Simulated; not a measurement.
# Be2O2Os4Hf4, r2SCAN: a self-consistent calculation at fixed positions

Program: an electronic-structure code (development build), plane waves with its own PAW datasets. The cell is a stack of two films. It was generated, and needn't be a real material.

## Input

Lengths are in Å, energies in eV and positions fractional. Keys for the starting density, mixing and convergence are left out.

```yaml
crystal:
  lattice:
    - [2.911049, -0.044354, -0.097502]
    - [-0.05692, 3.784026, 0.019261]
    - [-0.510751, 0.078622, 15.441882]
  atoms:
    - { symbol: Be, position: [0.873859, 0.981729, 0.050638] }
    - { symbol: Be, position: [0.327215, 0.49451, 0.098362] }
    - { symbol: O, position: [0.847519, 0.352893, 0.053053] }
    - { symbol: O, position: [0.381791, 0.854741, 0.100545] }
    - { symbol: Os, position: [0.019087, 0.746755, 0.241174] }
    - { symbol: Os, position: [0.006679, 0.737433, 0.4393] }
    - { symbol: Os, position: [0.018052, 0.729162, 0.623366] }
    - { symbol: Os, position: [0.037314, 0.741021, 0.828839] }
    - { symbol: Hf, position: [0.493217, 0.237391, 0.328639] }
    - { symbol: Hf, position: [0.524501, 0.228638, 0.531181] }
    - { symbol: Hf, position: [0.526837, 0.249124, 0.726393] }
    - { symbol: Hf, position: [0.564129, 0.254889, 0.914617] }
kpoints:
  mp_grid: { grid: [6, 5, 2], shift: [0.0, 0.5, 0.5] }
magnetization:
  spin_polarized: false
scf:
  occupations: { method: fermi_dirac }
  lower_state_search: "off"
hamiltonian:
  pseudopotentials: { kind: paw }
  xc: r2scan
basis:
  ecutwfc: 500
```

## Result

- Free energy: -109849.3975 eV per cell, -9154.1165 eV per atom (its zero depends on the PAW datasets)
- Energy extrapolated to zero smearing: -109849.2994 eV per cell
- Valence electrons: 184
- k-points at the start of the run: 30
- Spin: not polarised

Electrons near each atom are the smooth valence density's integral over a sphere (radii in Å: Be 1.31, O 0.95, Os 1.40, Hf 1.40). The spheres may overlap, only waves up to 11 Å⁻¹ are summed, and the values aren't ionic charges.

| Atom | Electrons |
|---|---|
| Be 1 | 4.45 |
| Be 2 | 4.72 |
| O 3 | 5.99 |
| O 4 | 5.95 |
| Os 5 | 14.88 |
| Os 6 | 15.01 |
| Os 7 | 15.07 |
| Os 8 | 15.09 |
| Hf 9 | 24.24 |
| Hf 10 | 24.38 |
| Hf 11 | 24.24 |
| Hf 12 | 24.32 |

Long-wave Fourier components of the smooth valence density, as its integral over the cell times exp(-iG·r), in electrons:

| h k l | d, Å | Re | Im |
|---|---|---|---|
| 0 0 1 | 15.416 | -22.6 | 16.9 |
| 0 0 2 | 7.708 | -6.18 | 19.8 |
| 0 0 3 | 5.139 | 2.24 | 14.0 |
| 0 0 4 | 3.854 | 4.34 | -11.0 |
| 0 1 0 | 3.783 | 0.59 | -34.6 |
| 0 1 1 | 3.681 | 12.2 | -0.77 |
| 0 1 -1 | 3.666 | -17.3 | 4.51 |
| 0 1 2 | 3.407 | 16.5 | -8.52 |
| 0 1 -2 | 3.384 | -16.2 | -7.09 |
| 0 0 5 | 3.083 | -36.3 | 12.6 |
| 0 1 3 | 3.059 | 4.28 | -20.9 |
| 0 1 -3 | 3.034 | -8.95 | -21.1 |
| 1 0 0 | 2.905 | -32.0 | 7.49 |
| 1 0 -1 | 2.890 | 10.5 | 14.2 |

This state isn't known to be the ground state.
